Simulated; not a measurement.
# LiCuGa3, PBE: a self-consistent calculation at fixed positions

Program: an electronic-structure code (development build), plane waves with its own PAW datasets. The cell is a known structure type with other elements put in, then strained and with its atoms displaced. It was generated, and needn't be a real material.

## Input

Lengths are in Å, energies in eV and positions fractional. Keys for the starting density, mixing and convergence are left out.

```yaml
crystal:
  lattice:
    - [0.033462, 4.033154, -0.095973]
    - [3.850653, 0.033462, 0.066637]
    - [1.860208, 2.151189, -5.035714]
  atoms:
    - { symbol: Li, position: [0.142514, 0.135609, 0.730461] }
    - { symbol: Cu, position: [0.493846, 0.525213, 0.967847] }
    - { symbol: Ga, position: [0.895182, 0.38112, 0.241968] }
    - { symbol: Ga, position: [0.380256, 0.879087, 0.217576] }
    - { symbol: Ga, position: [0.750375, 0.747129, 0.507324] }
kpoints:
  mp_grid: { grid: [5, 5, 4], shift: [0.0, 0.0, 0.0] }
magnetization:
  spin_polarized: false
scf:
  occupations: { method: cold, width: 0.2526 }
  lower_state_search: "off"
hamiltonian:
  pseudopotentials: { kind: paw }
  xc: pbe
basis:
  ecutwfc: 420
```

## Result

- Free energy: -18178.1771 eV per cell, -3635.6354 eV per atom (its zero depends on the PAW datasets)
- Energy extrapolated to zero smearing: -18178.1775 eV per cell
- Valence electrons: 61
- k-points at the start of the run: 51
- Spin: not polarised

Electrons near each atom are the smooth valence density's integral over a sphere (radii in Å: Li 1.40, Cu 1.40, Ga 1.40). The spheres may overlap, only waves up to 11 Å⁻¹ are summed, and the values aren't ionic charges.

| Atom | Electrons |
|---|---|
| Li 1 | 2.55 |
| Cu 2 | 18.94 |
| Ga 3 | 12.40 |
| Ga 4 | 12.39 |
| Ga 5 | 12.45 |

Long-wave Fourier components of the smooth valence density, as its integral over the cell times exp(-iG·r), in electrons:

| h k l | d, Å | Re | Im |
|---|---|---|---|
| 0 0 1 | 5.015 | 8.14 | -15.8 |
| 1 0 1 | 3.802 | -16.2 | -14.4 |
| 1 0 0 | 3.679 | -13.9 | 7.14 |
| 0 1 0 | 3.635 | -14.5 | 11.1 |
| 0 1 1 | 3.553 | -13.5 | -7.81 |
| 1 1 1 | 2.809 | 7.16 | 0.53 |
| 1 -1 0 | 2.758 | 6.76 | 3.32 |
| 1 0 2 | 2.635 | -15.6 | 5.54 |
| 0 1 -1 | 2.568 | -12.5 | -3.80 |
| 1 0 -1 | 2.515 | -14.5 | -7.17 |
| 0 0 2 | 2.507 | 3.06 | 0.03 |
| 0 1 2 | 2.482 | -11.3 | 4.46 |
| 1 -1 1 | 2.477 | 2.65 | 23.3 |
| 1 1 2 | 2.459 | 2.21 | 21.4 |

This state isn't known to be the ground state.
